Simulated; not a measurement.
# RuS2, LDA: a self-consistent calculation at fixed positions

Program: an electronic-structure code (development build), plane waves with its own PAW datasets. The cell is a known structure type with other elements put in, then strained and with its atoms displaced. It was generated, and needn't be a real material.

## Input

Lengths are in Å, energies in eV and positions fractional. Keys for the starting density, mixing and convergence are left out.

```yaml
crystal:
  lattice:
    - [1.673143, 2.960228, 0.006387]
    - [-1.680058, 2.96422, 0.013138]
    - [-0.009176, 0.015325, 4.626352]
  atoms:
    - { symbol: Ru, position: [0.004821, 0.977342, 0.028546] }
    - { symbol: S, position: [0.329171, 0.385315, 0.258713] }
    - { symbol: S, position: [0.678769, 0.678853, 0.773045] }
kpoints:
  mp_grid: { grid: [6, 6, 4], shift: [0.0, 0.5, 0.0] }
magnetization:
  spin_polarized: false
scf:
  occupations: { method: fermi_dirac, width: 0.0519 }
  lower_state_search: "off"
hamiltonian:
  pseudopotentials: { kind: paw }
  xc: lda
basis:
  ecutwfc: 420
```

## Result

- Free energy: -7497.4830 eV per cell, -2499.1610 eV per atom (its zero depends on the PAW datasets)
- Energy extrapolated to zero smearing: -7497.4713 eV per cell
- Valence electrons: 28
- k-points at the start of the run: 72
- Spin: not polarised

Electrons near each atom are the smooth valence density's integral over a sphere (radii in Å: Ru 1.40, S 1.32). The spheres may overlap, only waves up to 11 Å⁻¹ are summed, and the values aren't ionic charges.

| Atom | Electrons |
|---|---|
| Ru 1 | 16.08 |
| S 2 | 5.87 |
| S 3 | 5.62 |

Long-wave Fourier components of the smooth valence density, as its integral over the cell times exp(-iG·r), in electrons:

| h k l | d, Å | Re | Im |
|---|---|---|---|
| 0 0 1 | 4.626 | 12.9 | -2.30 |
| 1 1 0 | 2.962 | 7.35 | 1.59 |
| 0 1 0 | 2.921 | 6.42 | 1.98 |
| 1 0 0 | 2.915 | 7.18 | -0.22 |
| 1 1 1 | 2.502 | 10.9 | -1.50 |
| 1 1 -1 | 2.487 | 4.37 | 2.76 |
| 0 1 1 | 2.478 | 5.13 | 0.61 |
| 1 0 -1 | 2.467 | 10.7 | 1.38 |
| 1 0 1 | 2.466 | 4.57 | -1.27 |
| 0 1 -1 | 2.462 | 9.93 | 2.24 |
| 0 0 2 | 2.313 | 4.04 | -2.01 |
| 1 1 2 | 1.829 | 5.27 | -1.49 |
| 0 1 2 | 1.819 | 5.22 | -1.20 |
| 1 1 -2 | 1.817 | 4.55 | 2.20 |

This state isn't known to be the ground state.
